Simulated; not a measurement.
# CsGa2Tl, PBE: a self-consistent calculation at fixed positions

Program: an electronic-structure code (development build), plane waves with its own PAW datasets. The cell is a known structure type with other elements put in, at an estimated volume. It was generated, and needn't be a real material.

## Input

Lengths are in Å, energies in eV and positions fractional. Keys for the starting density, mixing and convergence are left out.

```yaml
crystal:
  lattice:
    - [1.220904, -4.216127, 0.0]
    - [1.220904, -1.931289, -3.747779]
    - [7.890153, 0.0, 0.0]
  atoms:
    - { symbol: Cs, position: [0.5, 0.5, 0.5] }
    - { symbol: Ga, position: [0.75, 0.75, 0.75] }
    - { symbol: Ga, position: [0.25, 0.25, 0.25] }
    - { symbol: Tl, position: [0.0, 0.0, 0.0] }
kpoints:
  mp_grid: { grid: [5, 5, 3], shift: [0.0, 0.0, 0.5] }
magnetization:
  spin_polarized: false
scf:
  occupations: { method: fermi_dirac }
  lower_state_search: "off"
hamiltonian:
  pseudopotentials: { kind: paw }
  xc: pbe
basis:
  ecutwfc: 420
```

## Result

- Free energy: -24679.0626 eV per cell, -6169.7656 eV per atom (its zero depends on the PAW datasets)
- Energy extrapolated to zero smearing: -24679.0207 eV per cell
- Valence electrons: 48
- k-points at the start of the run: 24
- Spin: not polarised

Electrons near each atom are the smooth valence density's integral over a sphere (radii in Å: Cs 1.40, Ga 1.40, Tl 1.40). The spheres may overlap, only waves up to 11 Å⁻¹ are summed, and the values aren't ionic charges.

| Atom | Electrons |
|---|---|
| Cs 1 | 6.81 |
| Ga 2 | 11.72 |
| Ga 3 | 11.72 |
| Tl 4 | 11.28 |

Long-wave Fourier components of the smooth valence density, as its integral over the cell times exp(-iG·r), in electrons:

| h k l | d, Å | Re | Im |
|---|---|---|---|
| 0 0 1 | 7.472 | 4.29 | 0.00 |
| 0 1 0 | 3.748 | 4.22 | 0.00 |
| 1 1 1 | 3.748 | 4.22 | 0.00 |
| 1 0 0 | 3.748 | 4.22 | 0.00 |
| 0 0 2 | 3.736 | -7.37 | 0.00 |
| 0 1 1 | 3.600 | -7.56 | 0.00 |
| 1 1 0 | 3.600 | -7.55 | 0.00 |
| 1 0 1 | 3.600 | -7.56 | 0.00 |
| 0 1 -1 | 3.146 | 29.0 | 0.00 |
| 1 0 -1 | 3.146 | 29.0 | 0.00 |
| 1 1 2 | 3.146 | 29.0 | 0.00 |
| 0 1 2 | 2.899 | 3.96 | 0.00 |
| 1 0 2 | 2.899 | 3.96 | 0.00 |
| 1 1 -1 | 2.899 | 3.96 | 0.00 |

This state isn't known to be the ground state.
